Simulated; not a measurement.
# NO, r2SCAN: a self-consistent calculation at fixed positions

Program: an electronic-structure code (development build), plane waves with its own PAW datasets. The system is an isolated atom, molecule or cluster in a periodic box.

## Input

Lengths are in Å, energies in eV and positions fractional. Keys for the starting density, mixing and convergence are left out.

```yaml
crystal:
  lattice:
    - [10.353982, 0.0, 0.0]
    - [0.0, 10.353982, 0.0]
    - [0.0, 0.0, 10.353982]
  atoms:
    - { symbol: "N", position: [0.5, 0.5, 0.443133806], spin: 0.5 }
    - { symbol: O, position: [0.5, 0.5, 0.556866194], spin: 0.5 }
kpoints:
  mp_grid: { grid: [1, 1, 1], shift: [0.0, 0.0, 0.0] }
magnetization:
  spin_polarized: true
scf:
  occupations: { method: methfessel_paxton, width: 0.1188 }
hamiltonian:
  pseudopotentials: { kind: paw }
  xc: r2scan
basis:
  ecutwfc: 500
```

## Result

- Free energy: -949.7760 eV per cell, -474.8880 eV per atom (its zero depends on the PAW datasets)
- Energy extrapolated to zero smearing: -949.7760 eV per cell
- Valence electrons: 11
- k-points at the start of the run: 1 (the crystal's symmetry wasn't imposed)
- Spin: collinear
- Total spin moment of the cell: about 1.0 μB

Electrons near each atom are the smooth valence density's integral over a sphere (radii in Å: N 1.02, O 0.95). The spheres may overlap, only waves up to 11 Å⁻¹ are summed, and the values aren't ionic charges. The spin moments are the program's own, from other spheres that don't overlap.

| Atom | Electrons | Spin moment, μB |
|---|---|---|
| N 1 | 5.35 | 0.27 |
| O 2 | 5.97 | 0.19 |

Long-wave Fourier components of the smooth valence density, as its integral over the cell times exp(-iG·r), in electrons:

| h k l | d, Å | Re | Im |
|---|---|---|---|
| 0 0 1 | 10.354 | -9.91 | 0.35 |
| 0 1 0 | 10.354 | -10.6 | 0.00 |
| 1 0 0 | 10.354 | -10.6 | 0.00 |
| 0 1 1 | 7.321 | 9.58 | -0.35 |
| 0 1 -1 | 7.321 | 9.58 | 0.35 |
| 1 0 1 | 7.321 | 9.58 | -0.35 |
| 1 0 -1 | 7.321 | 9.58 | 0.35 |
| 1 1 0 | 7.321 | 10.2 | 0.00 |
| 1 -1 0 | 7.321 | 10.3 | 0.00 |
| 1 1 1 | 5.978 | -9.22 | 0.36 |
| 1 1 -1 | 5.978 | -9.22 | -0.36 |
| 1 -1 1 | 5.978 | -9.29 | 0.35 |
| 1 -1 -1 | 5.978 | -9.29 | -0.35 |
| 0 0 2 | 5.177 | 7.12 | -0.69 |

This state isn't known to be the ground state.
